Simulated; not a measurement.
# Ba4Cl8, PBE: a self-consistent calculation at fixed positions

Program: an electronic-structure code (development build), plane waves with its own PAW datasets. The cell is strained, with displaced atoms. It was generated, and needn't be a real material.

## Input

Lengths are in Å, energies in eV and positions fractional. Keys for the starting density, mixing and convergence are left out.

```yaml
crystal:
  lattice:
    - [-3.579545, 0.112188, 3.729408]
    - [3.561866, -7.408564, 3.487352]
    - [3.435489, 7.506564, 3.809728]
  atoms:
    - { symbol: Ba, position: [0.060925, 0.036833, 0.022804] }
    - { symbol: Ba, position: [0.044927, 0.472753, 0.482209] }
    - { symbol: Ba, position: [0.483842, 0.032441, 0.498406] }
    - { symbol: Ba, position: [0.472446, 0.536673, 0.034558] }
    - { symbol: Cl, position: [0.916552, 0.111031, 0.388613] }
    - { symbol: Cl, position: [0.970669, 0.659985, 0.88064] }
    - { symbol: Cl, position: [0.519856, 0.116029, 0.868355] }
    - { symbol: Cl, position: [0.489093, 0.617727, 0.351465] }
    - { symbol: Cl, position: [0.049792, 0.369787, 0.166071] }
    - { symbol: Cl, position: [0.04713, 0.870318, 0.621643] }
    - { symbol: Cl, position: [0.502703, 0.41507, 0.627696] }
    - { symbol: Cl, position: [0.485518, 0.840401, 0.090058] }
kpoints:
  mp_grid: { grid: [4, 2, 2], shift: [0.0, 0.0, 0.0] }
magnetization:
  spin_polarized: false
scf:
  occupations: { method: fermi_dirac }
  lower_state_search: "off"
hamiltonian:
  pseudopotentials: { kind: paw }
  xc: pbe
basis:
  ecutwfc: 420
```

## Result

- Free energy: -32462.0722 eV per cell, -2705.1727 eV per atom (its zero depends on the PAW datasets)
- Energy extrapolated to zero smearing: -32462.0722 eV per cell
- Valence electrons: 96
- k-points at the start of the run: 12
- Spin: not polarised

Electrons near each atom are the smooth valence density's integral over a sphere (radii in Å: Ba 1.40, Cl 1.28). The spheres may overlap, only waves up to 11 Å⁻¹ are summed, and the values aren't ionic charges.

| Atom | Electrons |
|---|---|
| Ba 1 | 7.37 |
| Ba 2 | 7.40 |
| Ba 3 | 7.38 |
| Ba 4 | 7.44 |
| Cl 5 | 6.33 |
| Cl 6 | 6.23 |
| Cl 7 | 6.24 |
| Cl 8 | 6.29 |
| Cl 9 | 6.35 |
| Cl 10 | 6.22 |
| Cl 11 | 6.25 |
| Cl 12 | 6.32 |

Long-wave Fourier components of the smooth valence density, as the integral over the cell of the density times exp(-iG·r), in electrons:

| h k l | d, Å | Re | Im |
|---|---|---|---|
| 0 0 1 | 8.430 | -0.35 | -3.97 |
| 0 1 0 | 8.293 | -0.64 | 0.61 |
| 0 1 -1 | 7.452 | 3.07 | 1.43 |
| 1 0 0 | 5.161 | -1.91 | -5.71 |
| 0 1 1 | 5.050 | -0.51 | 8.41 |
| 1 0 1 | 4.520 | -3.19 | -2.71 |
| 0 1 -2 | 4.489 | 3.75 | -1.63 |
| 0 2 -1 | 4.427 | -5.36 | -3.58 |
| 1 1 0 | 4.402 | 3.48 | -0.74 |
| 1 -1 0 | 4.363 | 0.84 | 4.40 |
| 1 -1 1 | 4.330 | 28.4 | -1.27 |
| 1 0 -1 | 4.292 | -0.97 | -0.81 |
| 0 0 2 | 4.215 | 20.1 | -1.72 |
| 1 1 -1 | 4.161 | 16.0 | -4.15 |

This state isn't known to be the ground state.
